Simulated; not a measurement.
# Al, PBEsol: a self-consistent calculation at fixed positions

Program: an electronic-structure code (development build), plane waves with its own PAW datasets. The cell is a known structure type with other elements put in, then strained and with its atoms displaced. It was generated, and needn't be a real material.

## Input

Lengths are in Å, energies in eV and positions fractional. Keys for the starting density, mixing and convergence are left out.

```yaml
crystal:
  lattice:
    - [-1.672951, 1.651427, 1.654131]
    - [1.641228, -1.585917, 1.556898]
    - [1.644202, 1.557168, -1.588621]
  atoms:
    - { symbol: Al, position: [0.016612, 0.019899, 0.0004] }
kpoints:
  mp_grid: { grid: [8, 8, 8], shift: [0.0, 0.5, 0.5] }
magnetization:
  spin_polarized: false
scf:
  occupations: { method: fermi_dirac, width: 0.0599 }
  lower_state_search: "off"
hamiltonian:
  pseudopotentials: { kind: paw }
  xc: pbesol
basis:
  ecutwfc: 420
```

## Result

- Free energy: -524.4489 eV per cell, -524.4489 eV per atom (its zero depends on the PAW datasets)
- Energy extrapolated to zero smearing: -524.4464 eV per cell
- Valence electrons: 3
- k-points at the start of the run: 256
- Spin: not polarised

Electrons near each atom are the smooth valence density's integral over a sphere (radii in Å: Al 1.40). The spheres may overlap, only waves up to 11 Å⁻¹ are summed, and the values aren't ionic charges.

| Atom | Electrons |
|---|---|
| Al 1 | 2.10 |

Long-wave Fourier components of the smooth valence density, as its integral over the cell times exp(-iG·r), in electrons:

| h k l | d, Å | Re | Im |
|---|---|---|---|
| 0 0 1 | 2.275 | -0.04 | 0.00 |
| 0 1 0 | 2.274 | -0.04 | 0.00 |
| 0 1 -1 | 2.223 | -0.06 | 0.01 |
| 1 -1 -1 | 1.642 | -0.14 | 0.00 |
| 1 1 -1 | 1.604 | -0.12 | 0.03 |
| 1 -1 1 | 1.603 | -0.13 | 0.00 |
| 2 -1 -1 | 1.356 | -0.07 | 0.01 |
| 2 0 -1 | 1.346 | -0.06 | 0.01 |
| 2 -1 0 | 1.345 | -0.06 | 0.01 |
| 0 1 1 | 1.323 | -0.06 | 0.01 |
| 1 0 -2 | 1.322 | -0.06 | 0.01 |
| 1 1 0 | 1.321 | -0.06 | 0.01 |
| 1 0 1 | 1.321 | -0.06 | 0.01 |
| 1 -2 0 | 1.320 | -0.06 | -0.01 |

This state isn't known to be the ground state.
